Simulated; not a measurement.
# Lu6Te2Pd2Ce, PBE: a self-consistent calculation at fixed positions

Program: an electronic-structure code (development build), plane waves with its own PAW datasets. The cell is a crystal's, with a point defect. It was generated, and needn't be a real material.

## Input

Lengths are in Å, energies in eV and positions fractional. Keys for the starting density, mixing and convergence are left out.

```yaml
crystal:
  lattice:
    - [-1.962531, 7.661661, 4.771574]
    - [3.918662, -0.000835, -0.001289]
    - [1.959267, 7.65572, -4.763366]
  atoms:
    - { symbol: Lu, position: [0.977032, 0.944362, 0.004517] }
    - { symbol: Te, position: [0.248064, 0.78083, 0.747004] }
    - { symbol: Lu, position: [0.916599, 0.264811, 0.352799] }
    - { symbol: Lu, position: [0.617386, 0.316492, 0.123742] }
    - { symbol: Pd, position: [0.627629, 0.911453, 0.846249] }
    - { symbol: Pd, position: [0.144544, 0.886916, 0.331742] }
    - { symbol: Lu, position: [0.309816, 0.616683, 0.036604] }
    - { symbol: Ce, position: [0.960117, 0.61938, 0.682869] }
    - { symbol: Lu, position: [0.272463, 0.411671, 0.470095] }
    - { symbol: Lu, position: [0.532999, 0.390609, 0.720747] }
    - { symbol: Te, position: [0.663431, 0.689134, 0.331196] }
kpoints:
  mp_grid: { grid: [3, 5, 3], shift: [0.5, 0.5, 0.0] }
magnetization:
  spin_polarized: false
scf:
  occupations: { method: fermi_dirac }
  lower_state_search: "off"
hamiltonian:
  pseudopotentials: { kind: paw }
  xc: pbe
basis:
  ecutwfc: 420
```

## Result

- Free energy: -122882.1492 eV per cell, -11171.1045 eV per atom (its zero depends on the PAW datasets)
- Energy extrapolated to zero smearing: -122881.9275 eV per cell
- Valence electrons: 230
- k-points at the start of the run: 23
- Spin: not polarised

Electrons near each atom are the smooth valence density's integral over a sphere (radii in Å: Lu 1.40, Te 1.40, Pd 1.40, Ce 1.40). The spheres may overlap, only waves up to 11 Å⁻¹ are summed, and the values aren't ionic charges.

| Atom | Electrons |
|---|---|
| Lu 1 | 22.82 |
| Te 2 | 14.35 |
| Lu 3 | 22.85 |
| Lu 4 | 22.86 |
| Pd 5 | 17.47 |
| Pd 6 | 17.41 |
| Lu 7 | 22.91 |
| Ce 8 | 9.43 |
| Lu 9 | 22.91 |
| Lu 10 | 23.02 |
| Te 11 | 14.36 |

Long-wave Fourier components of the smooth valence density, as its integral over the cell times exp(-iG·r), in electrons:

| h k l | d, Å | Re | Im |
|---|---|---|---|
| 1 0 0 | 8.098 | -7.38 | -10.1 |
| 0 0 1 | 8.090 | 11.2 | -12.0 |
| 1 0 1 | 7.659 | -6.39 | -12.6 |
| 1 0 -1 | 4.767 | -19.4 | 39.5 |
| 2 0 1 | 4.503 | 17.7 | 9.74 |
| 1 0 2 | 4.499 | 18.5 | -4.04 |
| 2 0 0 | 4.049 | 0.62 | -20.9 |
| 0 0 2 | 4.045 | -2.14 | 19.0 |
| 2 0 2 | 3.829 | -17.7 | 27.9 |
| 1 -1 0 | 3.797 | 12.4 | 5.17 |
| 0 1 1 | 3.796 | 5.35 | 23.3 |
| 1 -1 -1 | 3.625 | -11.7 | -3.66 |
| 0 1 0 | 3.624 | -21.4 | 1.56 |
| 2 -1 0 | 3.278 | 11.6 | 12.7 |

This state isn't known to be the ground state.
